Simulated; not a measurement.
# O2H2Ca2, PBE: a self-consistent calculation at fixed positions

Program: an electronic-structure code (development build), plane waves with its own PAW datasets. The cell is a known structure type with other elements put in, then strained and with its atoms displaced. It was generated, and needn't be a real material.

## Input

Lengths are in Å, energies in eV and positions fractional. Keys for the starting density, mixing and convergence are left out.

```yaml
crystal:
  lattice:
    - [3.438311, 0.004412, 0.006697]
    - [0.004544, 3.543011, 0.038017]
    - [1.322516, 0.064771, 5.747258]
  atoms:
    - { symbol: O, position: [0.174318, 0.23218, 0.230774] }
    - { symbol: O, position: [0.830558, 0.76274, 0.768284] }
    - { symbol: H, position: [0.084032, 0.261021, 0.372898] }
    - { symbol: H, position: [0.917441, 0.75634, 0.58957] }
    - { symbol: Ca, position: [0.335942, 0.234674, 0.817387] }
    - { symbol: Ca, position: [0.683666, 0.749387, 0.17086] }
kpoints:
  mp_grid: { grid: [5, 5, 3], shift: [0.5, 0.0, 0.0] }
magnetization:
  spin_polarized: false
scf:
  occupations: { method: fermi_dirac }
  lower_state_search: "off"
hamiltonian:
  pseudopotentials: { kind: paw }
  xc: pbe
basis:
  ecutwfc: 420
```

## Result

- Free energy: -4801.9513 eV per cell, -800.3252 eV per atom (its zero depends on the PAW datasets)
- Energy extrapolated to zero smearing: -4801.9003 eV per cell
- Valence electrons: 34
- k-points at the start of the run: 38
- Spin: not polarised

Electrons near each atom are the smooth valence density's integral over a sphere (radii in Å: O 0.95, H 0.66, Ca 1.40). The spheres may overlap, only waves up to 11 Å⁻¹ are summed, and the values aren't ionic charges.

| Atom | Electrons |
|---|---|
| O 1 | 5.98 |
| O 2 | 5.81 |
| H 3 | 1.49 |
| H 4 | 0.92 |
| Ca 5 | 8.67 |
| Ca 6 | 8.69 |

Long-wave Fourier components of the smooth valence density, as its integral over the cell times exp(-iG·r), in electrons:

| h k l | d, Å | Re | Im |
|---|---|---|---|
| 0 0 1 | 5.744 | 7.27 | 0.11 |
| 0 1 0 | 3.542 | 1.50 | 0.07 |
| 1 0 0 | 3.349 | -0.15 | 0.27 |
| 1 0 1 | 3.228 | -1.73 | -0.22 |
| 0 1 1 | 3.045 | 0.91 | 0.68 |
| 0 1 -1 | 2.986 | -0.15 | -0.15 |
| 0 0 2 | 2.872 | -14.9 | -0.46 |
| 1 0 -1 | 2.645 | -2.65 | 0.92 |
| 1 0 2 | 2.474 | 4.67 | 0.34 |
| 1 -1 0 | 2.437 | 15.5 | -1.06 |
| 1 1 0 | 2.431 | -15.2 | 0.09 |
| 1 1 1 | 2.398 | -12.1 | -0.16 |
| 1 -1 1 | 2.374 | 11.3 | -0.67 |
| 0 1 2 | 2.255 | 4.88 | 0.97 |

This state isn't known to be the ground state.
